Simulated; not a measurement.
# Mg, a composed functional: a self-consistent calculation at fixed positions

Program: an electronic-structure code (development build), plane waves with its own PAW datasets. The system is an isolated atom, molecule or cluster in a periodic box.

## Input

Lengths are in Å, energies in eV and positions fractional. Keys for the starting density, mixing and convergence are left out.

```yaml
crystal:
  lattice:
    - [9.137061, 0.0, 0.0]
    - [0.0, 9.580593, 0.0]
    - [0.0, 0.0, 10.251281]
  atoms:
    - { symbol: Mg, position: [0.392789, 0.985019, 0.077624] }
kpoints:
  mp_grid: { grid: [1, 1, 1], shift: [0.0, 0.0, 0.0] }
magnetization:
  spin_polarized: false
scf:
  occupations: { method: cold, width: 0.012 }
  lower_state_search: "off"
hamiltonian:
  pseudopotentials: { kind: paw }
  xc:
    exchange: { pbe: { weight: 1.0, kappa: 1.097, mu: 0.2321 } }
    correlation: lda
basis:
  ecutwfc: 420
```

## Result

- Free energy: -1938.8230 eV per cell, -1938.8230 eV per atom (its zero depends on the PAW datasets)
- Energy extrapolated to zero smearing: -1938.8230 eV per cell
- Valence electrons: 10
- k-points at the start of the run: 1
- Spin: not polarised

Electrons near each atom are the smooth valence density's integral over a sphere (radii in Å: Mg 1.40). The spheres may overlap, only waves up to 11 Å⁻¹ are summed, and the values aren't ionic charges.

| Atom | Electrons |
|---|---|
| Mg 1 | 8.72 |

Long-wave Fourier components of the smooth valence density, as its integral over the cell times exp(-iG·r), in electrons:

| h k l | d, Å | Re | Im |
|---|---|---|---|
| 0 0 1 | 10.251 | 8.42 | -4.47 |
| 0 1 0 | 9.581 | 9.43 | 0.89 |
| 1 0 0 | 9.137 | -7.37 | -5.88 |
| 0 1 1 | 7.000 | 8.40 | -3.49 |
| 0 1 -1 | 7.000 | 7.59 | 5.00 |
| 1 0 1 | 6.821 | -8.89 | -1.67 |
| 1 0 -1 | 6.821 | -3.60 | -8.30 |
| 1 1 0 | 6.612 | -6.48 | -6.25 |
| 1 -1 0 | 6.612 | -7.53 | -4.93 |
| 1 1 1 | 5.556 | -8.35 | -2.40 |
| 1 1 -1 | 5.556 | -2.69 | -8.26 |
| 1 -1 1 | 5.556 | -8.65 | -0.80 |
| 1 -1 -1 | 5.556 | -4.19 | -7.61 |
| 0 0 2 | 5.126 | 4.78 | -7.05 |

This state isn't known to be the ground state.
